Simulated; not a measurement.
# Ba2Mn2Ta2F2, a composed functional: a self-consistent calculation at fixed positions

Program: an electronic-structure code (development build), plane waves with its own PAW datasets. The cell is a known structure type with other elements put in, then strained and with its atoms displaced. It was generated, and needn't be a real material.

## Input

Lengths are in Å, energies in eV and positions fractional. Keys for the starting density, mixing and convergence are left out.

```yaml
crystal:
  lattice:
    - [4.24999, 0.068093, 0.072349]
    - [0.068093, 4.221076, -0.09215]
    - [0.164528, -0.209558, 9.840213]
  atoms:
    - { symbol: Ba, position: [0.241144, 0.267021, 0.32735] }
    - { symbol: Ba, position: [0.757937, 0.689622, 0.663833] }
    - { symbol: Mn, position: [0.250702, 0.735872, 0.997948] }
    - { symbol: Mn, position: [0.742321, 0.212158, 0.017177] }
    - { symbol: Ta, position: [0.727547, 0.750721, 0.153806] }
    - { symbol: Ta, position: [0.275279, 0.286029, 0.851049] }
    - { symbol: F, position: [0.266558, 0.722649, 0.486518] }
    - { symbol: F, position: [0.713497, 0.24708, 0.510123] }
kpoints:
  mp_grid: { grid: [4, 4, 2], shift: [0.0, 0.5, 0.0] }
magnetization:
  spin_polarized: false
scf:
  occupations: { method: methfessel_paxton, width: 0.2263 }
  lower_state_search: "off"
hamiltonian:
  pseudopotentials: { kind: paw }
  xc: { exchange: r2scan, correlation: pbe }
basis:
  ecutwfc: 500
```

## Result

- Free energy: -41236.5492 eV per cell, -5154.5686 eV per atom (its zero depends on the PAW datasets)
- Energy extrapolated to zero smearing: -41236.5410 eV per cell
- Valence electrons: 90
- k-points at the start of the run: 16
- Spin: not polarised

Electrons near each atom are the smooth valence density's integral over a sphere (radii in Å: Ba 1.40, Mn 1.40, Ta 1.40, F 0.96). The spheres may overlap, only waves up to 11 Å⁻¹ are summed, and the values aren't ionic charges.

| Atom | Electrons |
|---|---|
| Ba 1 | 7.42 |
| Ba 2 | 7.42 |
| Mn 3 | 14.66 |
| Mn 4 | 14.60 |
| Ta 5 | 11.26 |
| Ta 6 | 11.19 |
| F 7 | 6.75 |
| F 8 | 6.75 |

Long-wave Fourier components of the smooth valence density, as its integral over the cell times exp(-iG·r), in electrons:

| h k l | d, Å | Re | Im |
|---|---|---|---|
| 0 0 1 | 9.829 | 20.6 | -1.98 |
| 0 0 2 | 4.914 | 25.7 | -2.37 |
| 1 0 0 | 4.246 | -4.85 | -0.11 |
| 0 1 0 | 4.216 | -3.76 | 0.07 |
| 1 0 1 | 3.949 | 4.82 | -0.48 |
| 0 1 -1 | 3.938 | -1.63 | 3.20 |
| 1 0 -1 | 3.850 | -5.46 | -0.28 |
| 0 1 1 | 3.815 | 7.10 | -2.47 |
| 0 0 3 | 3.276 | 3.67 | -2.14 |
| 0 1 -2 | 3.272 | -13.7 | 1.86 |
| 1 0 2 | 3.270 | 22.6 | -0.36 |
| 1 0 -2 | 3.159 | -25.8 | -0.47 |
| 0 1 2 | 3.133 | 16.7 | -0.98 |
| 1 1 0 | 3.043 | 12.2 | 6.30 |

This state isn't known to be the ground state.
